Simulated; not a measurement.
# H2Al2Sr, a composed functional: a self-consistent calculation at fixed positions

Program: an electronic-structure code (development build), plane waves with its own PAW datasets. The cell is strained, with displaced atoms. It was generated, and needn't be a real material.

## Input

Lengths are in Å, energies in eV and positions fractional. Keys for the starting density, mixing and convergence are left out.

```yaml
crystal:
  lattice:
    - [2.370647, 3.994774, -0.014769]
    - [-2.220873, 3.908302, -0.031671]
    - [0.017635, -0.027974, 4.510552]
  atoms:
    - { symbol: H, position: [0.34015, 0.331846, 0.05816] }
    - { symbol: H, position: [0.657437, 0.654283, 0.893168] }
    - { symbol: Al, position: [0.319007, 0.353804, 0.450634] }
    - { symbol: Al, position: [0.663979, 0.663334, 0.532097] }
    - { symbol: Sr, position: [0.984655, 0.034016, 0.993746] }
kpoints:
  mp_grid: { grid: [5, 5, 4], shift: [0.0, 0.0, 0.0] }
magnetization:
  spin_polarized: false
scf:
  occupations: { method: fermi_dirac }
  lower_state_search: "off"
hamiltonian:
  pseudopotentials: { kind: paw }
  xc:
    exchange: { pbe: { weight: 1.0, kappa: 0.8, mu: 0.1062 } }
    correlation: lda
basis:
  ecutwfc: 420
```

## Result

- Free energy: -4615.8875 eV per cell, -923.1775 eV per atom (its zero depends on the PAW datasets)
- Energy extrapolated to zero smearing: -4615.8810 eV per cell
- Valence electrons: 18
- k-points at the start of the run: 51
- Spin: not polarised

Electrons near each atom are the smooth valence density's integral over a sphere (radii in Å: H 0.66, Al 1.40, Sr 1.40). The spheres may overlap, only waves up to 11 Å⁻¹ are summed, and the values aren't ionic charges.

| Atom | Electrons |
|---|---|
| H 1 | 0.67 |
| H 2 | 0.70 |
| Al 3 | 2.17 |
| Al 4 | 2.27 |
| Sr 5 | 8.04 |

Long-wave Fourier components of the smooth valence density, as its integral over the cell times exp(-iG·r), in electrons:

| h k l | d, Å | Re | Im |
|---|---|---|---|
| 0 0 1 | 4.510 | 5.21 | 0.33 |
| 1 0 0 | 4.035 | 4.03 | 0.54 |
| 1 1 0 | 3.949 | 4.19 | -0.77 |
| 0 1 0 | 3.904 | 3.66 | -1.26 |
| 1 0 1 | 3.008 | 3.50 | 0.43 |
| 1 0 -1 | 3.006 | 5.31 | 0.28 |
| 1 1 -1 | 2.989 | 3.53 | -0.60 |
| 0 1 -1 | 2.971 | 5.15 | -1.22 |
| 1 1 1 | 2.953 | 5.32 | -0.30 |
| 0 1 1 | 2.933 | 3.44 | -1.04 |
| 2 1 0 | 2.322 | 4.28 | 0.00 |
| 1 -1 0 | 2.295 | 4.05 | 0.88 |
| 0 0 2 | 2.255 | 3.75 | 0.45 |
| 1 2 0 | 2.247 | 3.82 | -0.84 |

This state isn't known to be the ground state.
